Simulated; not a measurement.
# Rh2O4, PBE +U with spin-orbit coupling: a self-consistent calculation at fixed positions

Program: an electronic-structure code (development build), plane waves with its own PAW datasets. The cell is a known structure type with other elements put in, at an estimated volume. It was generated, and needn't be a real material.

## Input

Lengths are in Å, energies in eV and positions fractional. Keys for the starting density, mixing and convergence are left out.

```yaml
crystal:
  lattice:
    - [4.62279288, 0.0, 0.0]
    - [0.0, 4.62279288, 0.0]
    - [0.0, 0.0, 3.03880065]
  atoms:
    - { symbol: Rh, position: [0.0, 0.0, 0.0] }
    - { symbol: Rh, position: [0.5, 0.5, 0.5] }
    - { symbol: O, position: [0.304, 0.304, 0.0] }
    - { symbol: O, position: [0.696, 0.696, 0.0] }
    - { symbol: O, position: [0.804, 0.196, 0.5] }
    - { symbol: O, position: [0.196, 0.804, 0.5] }
kpoints:
  mp_grid: { grid: [4, 4, 6], shift: [0.5, 0.5, 0.5] }
magnetization:
  noncollinear: true
  spin_orbit: true
scf:
  occupations: { method: gaussian, width: 0.0127 }
hamiltonian:
  pseudopotentials: { kind: paw_fr }
  xc: pbe
  hubbard:
    projectors: all-electron-ortho-atomic
    sites: [{ species: Rh, l: d, u: 4.02, j: 0.57 }]
basis:
  ecutwfc: 420
```

## Result

- Free energy: -15068.9493 eV per cell, -2511.4916 eV per atom (its zero depends on the PAW datasets)
- Energy extrapolated to zero smearing: -15068.9493 eV per cell
- Valence electrons: 58
- k-points at the start of the run: 9
- Spin: spinor wavefunctions, with every site's spin moment under 0.01 μB

Electrons near each atom are the smooth valence density's integral over a sphere (radii in Å: Rh 1.40, O 0.95). The spheres may overlap, only waves up to 11 Å⁻¹ are summed, and the values aren't ionic charges.

| Atom | Electrons |
|---|---|
| Rh 1 | 16.84 |
| Rh 2 | 16.84 |
| O 3 | 5.66 |
| O 4 | 5.66 |
| O 5 | 5.66 |
| O 6 | 5.66 |

Eigenvalues of the Hubbard occupation matrices (spin and orbital together):

- Rh 1 4d: 0.44 0.44 0.46 0.46 0.86 0.86 0.93 0.93 0.98 0.98
- Rh 2 4d: 0.44 0.44 0.46 0.46 0.86 0.86 0.93 0.93 0.98 0.98

Long-wave Fourier components of the smooth valence density, as its integral over the cell times exp(-iG·r), in electrons:

| h k l | d, Å | Re | Im |
|---|---|---|---|
| 1 1 0 | 3.269 | 24.4 | 0.00 |
| 1 -1 0 | 3.269 | 24.4 | 0.00 |
| 0 1 1 | 2.539 | 12.9 | 0.00 |
| 0 1 -1 | 2.539 | 12.9 | 0.00 |
| 1 0 1 | 2.539 | 12.9 | 0.00 |
| 1 0 -1 | 2.539 | 12.9 | 0.00 |
| 0 2 0 | 2.311 | 5.29 | 0.00 |
| 2 0 0 | 2.311 | 5.29 | 0.00 |
| 1 1 1 | 2.226 | -12.0 | 0.00 |
| 1 1 -1 | 2.226 | -12.0 | 0.00 |
| 1 -1 1 | 2.226 | 12.0 | 0.00 |
| 1 -1 -1 | 2.226 | 12.0 | 0.00 |
| 1 2 0 | 2.067 | 7.41 | 0.00 |
| 1 -2 0 | 2.067 | -7.41 | 0.00 |

A later search on this cell and these settings reached a state 11 meV per atom lower, so the state above isn't the ground state.
